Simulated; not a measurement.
# Ni4V2Ga, r2SCAN: a self-consistent calculation at fixed positions

Program: an electronic-structure code (development build), plane waves with its own PAW datasets. The cell is a crystal's, with a point defect. It was generated, and needn't be a real material.

## Input

Lengths are in Å, energies in eV and positions fractional. Keys for the starting density, mixing and convergence are left out.

```yaml
crystal:
  lattice:
    - [-2.986646, -0.050679, 2.880249]
    - [2.972863, -0.016114, 2.866465]
    - [0.034565, 5.933255, -0.066793]
  atoms:
    - { symbol: Ni, position: [0.029513, 0.521847, 0.237436] }
    - { symbol: Ni, position: [0.500396, 0.987039, 0.756688] }
    - { symbol: Ni, position: [0.99566, 0.523246, 0.763899] }
    - { symbol: Ni, position: [0.515714, 0.010545, 0.281538] }
    - { symbol: V, position: [0.00686, 0.994719, 0.500162] }
    - { symbol: V, position: [0.517454, 0.473671, 0.003984] }
    - { symbol: Ga, position: [0.002675, 0.995266, 0.999163] }
kpoints:
  mp_grid: { grid: [4, 4, 3], shift: [0.5, 0.0, 0.0] }
magnetization:
  spin_polarized: false
scf:
  occupations: { method: gaussian, width: 0.0164 }
  lower_state_search: "off"
hamiltonian:
  pseudopotentials: { kind: paw }
  xc: r2scan
basis:
  ecutwfc: 500
```

## Result

- Free energy: -33004.1223 eV per cell, -4714.8746 eV per atom (its zero depends on the PAW datasets)
- Energy extrapolated to zero smearing: -33004.1216 eV per cell
- Valence electrons: 111
- k-points at the start of the run: 24
- Spin: not polarised

Electrons near each atom are the smooth valence density's integral over a sphere (radii in Å: Ni 1.38, V 1.40, Ga 1.40). The spheres may overlap, only waves up to 11 Å⁻¹ are summed, and the values aren't ionic charges.

| Atom | Electrons |
|---|---|
| Ni 1 | 17.71 |
| Ni 2 | 17.70 |
| Ni 3 | 17.73 |
| Ni 4 | 17.63 |
| V 5 | 12.12 |
| V 6 | 12.17 |
| Ga 7 | 12.42 |

Long-wave Fourier components of the smooth valence density, as its integral over the cell times exp(-iG·r), in electrons:

| h k l | d, Å | Re | Im |
|---|---|---|---|
| 0 0 1 | 5.932 | 11.8 | 0.09 |
| 1 0 0 | 4.146 | 10.3 | -0.36 |
| 0 1 0 | 4.127 | 10.8 | 3.59 |
| 1 0 -1 | 3.438 | -1.96 | 0.59 |
| 0 1 -1 | 3.401 | -10.4 | -1.49 |
| 0 1 1 | 3.374 | -14.9 | -0.36 |
| 1 0 1 | 3.360 | -5.14 | 0.91 |
| 1 -1 0 | 2.980 | -28.8 | -3.47 |
| 0 0 2 | 2.966 | -27.3 | 6.29 |
| 1 1 0 | 2.873 | -27.4 | 7.48 |
| 1 -1 -1 | 2.675 | 5.89 | -1.90 |
| 1 -1 1 | 2.650 | 10.1 | -2.17 |
| 1 1 -1 | 2.609 | 2.56 | 1.65 |
| 1 1 1 | 2.563 | 13.5 | -0.46 |

This state isn't known to be the ground state.
